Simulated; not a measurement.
# Ag7, a composed functional: a self-consistent calculation at fixed positions

Program: an electronic-structure code (development build), plane waves with its own PAW datasets. The system is an isolated atom, molecule or cluster in a periodic box.

## Input

Lengths are in Å, energies in eV and positions fractional. Keys for the starting density, mixing and convergence are left out.

```yaml
crystal:
  lattice:
    - [9.839467, 0.0, 0.0]
    - [0.0, 11.649283, 0.0]
    - [0.0, 0.0, 11.357964]
  atoms:
    - { symbol: Ag, position: [0.355749783, 0.307476226, 0.522767638] }
    - { symbol: Ag, position: [0.397399788, 0.402910541, 0.30818801] }
    - { symbol: Ag, position: [0.605059558, 0.300481005, 0.42182181] }
    - { symbol: Ag, position: [0.644250217, 0.699518995, 0.475504592] }
    - { symbol: Ag, position: [0.50015567, 0.503986732, 0.497717331] }
    - { symbol: Ag, position: [0.594194645, 0.608362153, 0.69181199] }
    - { symbol: Ag, position: [0.389826934, 0.698086138, 0.564979025] }
kpoints:
  mp_grid: { grid: [1, 1, 1], shift: [0.0, 0.0, 0.0] }
magnetization:
  spin_polarized: true
scf:
  occupations: { method: fermi_dirac }
hamiltonian:
  pseudopotentials: { kind: paw }
  xc: { exchange: { pbe: 0.62, rpw86: 0.38 }, correlation: lyp }
basis:
  ecutwfc: 420
```

## Result

- Free energy: -53228.3364 eV per cell, -7604.0481 eV per atom (its zero depends on the PAW datasets)
- Energy extrapolated to zero smearing: -53228.2189 eV per cell
- Valence electrons: 133
- k-points at the start of the run: 1
- Spin: collinear, with every site's spin moment under 0.01 μB

Electrons near each atom are the smooth valence density's integral over a sphere (radii in Å: Ag 1.40). The spheres may overlap, only waves up to 11 Å⁻¹ are summed, and the values aren't ionic charges.

| Atom | Electrons |
|---|---|
| Ag 1 | 17.93 |
| Ag 2 | 17.95 |
| Ag 3 | 17.93 |
| Ag 4 | 17.94 |
| Ag 5 | 18.09 |
| Ag 6 | 17.94 |
| Ag 7 | 17.96 |

Long-wave Fourier components of the smooth valence density, as its integral over the cell times exp(-iG·r), in electrons:

| h k l | d, Å | Re | Im |
|---|---|---|---|
| 0 1 0 | 11.649 | -71.9 | 1.72 |
| 0 0 1 | 11.358 | -101 | -1.83 |
| 1 0 0 | 9.839 | -98.7 | -1.21 |
| 0 1 1 | 8.132 | 20.4 | -0.33 |
| 0 1 -1 | 8.132 | 79.7 | -2.87 |
| 1 1 0 | 7.517 | 39.1 | 0.47 |
| 1 -1 0 | 7.517 | 74.0 | 3.20 |
| 1 0 1 | 7.437 | 68.8 | 2.12 |
| 1 0 -1 | 7.437 | 79.5 | 0.02 |
| 1 1 1 | 6.268 | 5.58 | -1.39 |
| 1 1 -1 | 6.268 | -62.7 | 1.09 |
| 1 -1 1 | 6.268 | -64.0 | -2.48 |
| 1 -1 -1 | 6.268 | -37.5 | -2.17 |
| 0 2 0 | 5.825 | -26.9 | -0.61 |

This state isn't known to be the ground state.
